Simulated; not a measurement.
# Mg4Li3N4, LDA: a self-consistent calculation at fixed positions

Program: an electronic-structure code (development build), plane waves with its own PAW datasets. The cell is a crystal's, with a point defect. It was generated, and needn't be a real material.

## Input

Lengths are in Å, energies in eV and positions fractional. Keys for the starting density, mixing and convergence are left out.

```yaml
crystal:
  lattice:
    - [7.147454, 0.00966, 0.002474]
    - [0.004732, 3.448544, 0.0011]
    - [0.001733, 0.001573, 4.994888]
  atoms:
    - { symbol: Mg, position: [0.14331, 0.239319, 0.005011] }
    - { symbol: Mg, position: [0.364455, 0.726738, 0.535495] }
    - { symbol: Mg, position: [0.664504, 0.270409, 0.470666] }
    - { symbol: Mg, position: [0.852478, 0.733257, 0.013248] }
    - { symbol: Li, position: [0.08442, 0.258385, 0.559985] }
    - { symbol: Li, position: [0.573719, 0.251419, 0.984713] }
    - { symbol: Li, position: [0.911325, 0.762177, 0.453918] }
    - { symbol: "N", position: [0.37033, 0.250995, 0.268275] }
    - { symbol: "N", position: [0.117432, 0.754299, 0.790175] }
    - { symbol: "N", position: [0.889114, 0.218766, 0.25993] }
    - { symbol: "N", position: [0.616666, 0.749747, 0.713728] }
kpoints:
  mp_grid: { grid: [3, 5, 4], shift: [0.0, 0.0, 0.0] }
magnetization:
  spin_polarized: false
scf:
  occupations: { method: fermi_dirac, width: 0.1022 }
  lower_state_search: "off"
hamiltonian:
  pseudopotentials: { kind: paw }
  xc: lda
basis:
  ecutwfc: 420
```

## Result

- Free energy: -9712.6626 eV per cell, -882.9693 eV per atom (its zero depends on the PAW datasets)
- Energy extrapolated to zero smearing: -9712.5803 eV per cell
- Valence electrons: 69
- k-points at the start of the run: 31
- Spin: not polarised

Electrons near each atom are the smooth valence density's integral over a sphere (radii in Å: Mg 1.40, Li 1.40, N 1.02). The spheres may overlap, only waves up to 11 Å⁻¹ are summed, and the values aren't ionic charges.

| Atom | Electrons |
|---|---|
| Mg 1 | 9.70 |
| Mg 2 | 9.53 |
| Mg 3 | 9.75 |
| Mg 4 | 9.49 |
| Li 5 | 3.53 |
| Li 6 | 3.18 |
| Li 7 | 3.75 |
| N 8 | 4.66 |
| N 9 | 4.83 |
| N 10 | 4.91 |
| N 11 | 4.76 |

Long-wave Fourier components of the smooth valence density, as its integral over the cell times exp(-iG·r), in electrons:

| h k l | d, Å | Re | Im |
|---|---|---|---|
| 1 0 0 | 7.147 | 3.02 | 1.92 |
| 0 0 1 | 4.995 | -2.52 | -0.41 |
| 1 0 1 | 4.096 | 18.3 | -2.55 |
| 1 0 -1 | 4.093 | 11.8 | 0.27 |
| 2 0 0 | 3.574 | -4.03 | -0.90 |
| 0 1 0 | 3.449 | -1.46 | -1.95 |
| 1 1 0 | 3.109 | 0.47 | -0.28 |
| 1 -1 0 | 3.103 | 2.98 | -0.62 |
| 2 0 1 | 2.907 | 12.6 | -1.96 |
| 2 0 -1 | 2.905 | -12.3 | -4.16 |
| 0 1 1 | 2.839 | -12.7 | -1.79 |
| 0 1 -1 | 2.837 | 15.8 | -0.47 |
| 1 1 1 | 2.641 | -16.2 | 2.74 |
| 1 1 -1 | 2.639 | -21.2 | 1.68 |

This state isn't known to be the ground state.
